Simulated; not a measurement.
# S2NiCu, r2SCAN: a self-consistent calculation at fixed positions

Program: an electronic-structure code (development build), plane waves with its own PAW datasets. The cell is a known structure type with other elements put in, at an estimated volume. It was generated, and needn't be a real material.

## Input

Lengths are in Å, energies in eV and positions fractional. Keys for the starting density, mixing and convergence are left out.

```yaml
crystal:
  lattice:
    - [1.75584814, 3.04121642, 0.0]
    - [-1.75584814, 3.04121642, 0.0]
    - [-1.75584814, 1.01373543, 6.32547696]
  atoms:
    - { symbol: S, position: [0.26, 0.48, 0.78] }
    - { symbol: Ni, position: [0.86, 0.28, 0.58] }
    - { symbol: S, position: [0.13, 0.74, 0.39] }
    - { symbol: Cu, position: [0.0, 0.0, 0.0] }
kpoints:
  mp_grid: { grid: [6, 6, 3], shift: [0.0, 0.5, 0.5] }
magnetization:
  spin_polarized: false
scf:
  occupations: { method: fermi_dirac, width: 0.0652 }
  lower_state_search: "off"
hamiltonian:
  pseudopotentials: { kind: paw }
  xc: r2scan
basis:
  ecutwfc: 500
```

## Result

- Free energy: -14288.0129 eV per cell, -3572.0032 eV per atom (its zero depends on the PAW datasets)
- Energy extrapolated to zero smearing: -14287.9923 eV per cell
- Valence electrons: 49
- k-points at the start of the run: 33
- Spin: not polarised

Electrons near each atom are the smooth valence density's integral over a sphere (radii in Å: S 1.32, Ni 1.38, Cu 1.40). The spheres may overlap, only waves up to 11 Å⁻¹ are summed, and the values aren't ionic charges.

| Atom | Electrons |
|---|---|
| S 1 | 5.47 |
| Ni 2 | 17.81 |
| S 3 | 5.32 |
| Cu 4 | 18.37 |

Long-wave Fourier components of the smooth valence density, as its integral over the cell times exp(-iG·r), in electrons:

| h k l | d, Å | Re | Im |
|---|---|---|---|
| 0 0 1 | 6.325 | 0.16 | 9.73 |
| 0 0 2 | 3.163 | 20.2 | -7.91 |
| 1 0 0 | 3.003 | 24.8 | 6.05 |
| 1 1 0 | 3.003 | 24.8 | -6.05 |
| 0 1 1 | 3.003 | 24.8 | 6.05 |
| 1 0 -1 | 2.896 | 9.29 | -11.1 |
| 1 1 1 | 2.896 | 9.29 | 11.1 |
| 0 1 0 | 2.896 | 9.29 | -11.1 |
| 1 1 -1 | 2.560 | 1.82 | 4.84 |
| 0 1 2 | 2.560 | 1.82 | -4.84 |
| 1 0 1 | 2.560 | 1.82 | -4.84 |
| 1 1 2 | 2.373 | 7.85 | -11.5 |
| 0 1 -1 | 2.373 | 7.85 | 11.5 |
| 1 0 -2 | 2.373 | 7.85 | 11.5 |

This state isn't known to be the ground state.
